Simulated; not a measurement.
# PdI2Cs2Br4, r2SCAN: a self-consistent calculation at fixed positions

Program: an electronic-structure code (development build), plane waves with its own PAW datasets. The cell is disordered. It was generated, and needn't be a real material.

## Input

Lengths are in Å, energies in eV and positions fractional. Keys for the starting density, mixing and convergence are left out.

```yaml
crystal:
  lattice:
    - [6.972735, -0.361408, 0.644688]
    - [0.372693, 7.492914, -0.529446]
    - [0.641497, -0.761578, 7.07722]
  atoms:
    - { symbol: Pd, position: [0.133753, 0.723642, 0.295075] }
    - { symbol: I, position: [0.317479, 0.49718, 0.607344] }
    - { symbol: I, position: [0.544834, 0.464959, 0.941743] }
    - { symbol: Cs, position: [0.048605, 0.239893, 0.00448] }
    - { symbol: Cs, position: [0.609257, 0.977151, 0.663488] }
    - { symbol: Br, position: [0.87353, 0.414427, 0.595178] }
    - { symbol: Br, position: [0.453957, 0.015871, 0.199929] }
    - { symbol: Br, position: [0.679247, 0.551323, 0.321512] }
    - { symbol: Br, position: [0.842263, 0.784531, 0.035141] }
kpoints:
  mp_grid: { grid: [3, 3, 3], shift: [0.5, 0.0, 0.0] }
magnetization:
  spin_polarized: false
scf:
  occupations: { method: gaussian, width: 0.0142 }
  lower_state_search: "off"
hamiltonian:
  pseudopotentials: { kind: paw }
  xc: r2scan
basis:
  ecutwfc: 500
```

## Result

- Free energy: -44588.3407 eV per cell, -4954.2601 eV per atom (its zero depends on the PAW datasets)
- Energy extrapolated to zero smearing: -44588.3397 eV per cell
- Valence electrons: 98
- k-points at the start of the run: 14
- Spin: not polarised

Electrons near each atom are the smooth valence density's integral over a sphere (radii in Å: Pd 1.40, I 1.40, Cs 1.40, Br 1.40). The spheres may overlap, only waves up to 11 Å⁻¹ are summed, and the values aren't ionic charges.

| Atom | Electrons |
|---|---|
| Pd 1 | 16.81 |
| I 2 | 14.95 |
| I 3 | 14.97 |
| Cs 4 | 6.68 |
| Cs 5 | 6.67 |
| Br 6 | 6.00 |
| Br 7 | 6.01 |
| Br 8 | 5.95 |
| Br 9 | 6.00 |

Long-wave Fourier components of the smooth valence density, as the integral over the cell of the density times exp(-iG·r), in electrons:

| h k l | d, Å | Re | Im |
|---|---|---|---|
| 0 1 0 | 7.407 | -29.1 | 10.8 |
| 0 0 1 | 6.917 | 1.40 | -4.27 |
| 1 0 0 | 6.888 | -9.45 | -6.64 |
| 0 1 -1 | 5.557 | -13.8 | 2.91 |
| 1 0 1 | 5.413 | -9.85 | -2.28 |
| 1 1 0 | 5.106 | 12.9 | 13.9 |
| 1 -1 0 | 4.985 | 1.73 | -1.50 |
| 0 1 1 | 4.669 | 22.3 | -15.8 |
| 1 -1 1 | 4.635 | -1.42 | 4.20 |
| 1 0 -1 | 4.479 | 1.83 | 24.5 |
| 1 1 1 | 4.147 | 2.40 | -11.0 |
| 1 1 -1 | 4.070 | 2.84 | -9.74 |
| 0 2 0 | 3.704 | 14.6 | 3.75 |
| 1 -1 -1 | 3.633 | 33.5 | -22.2 |

This state isn't known to be the ground state.
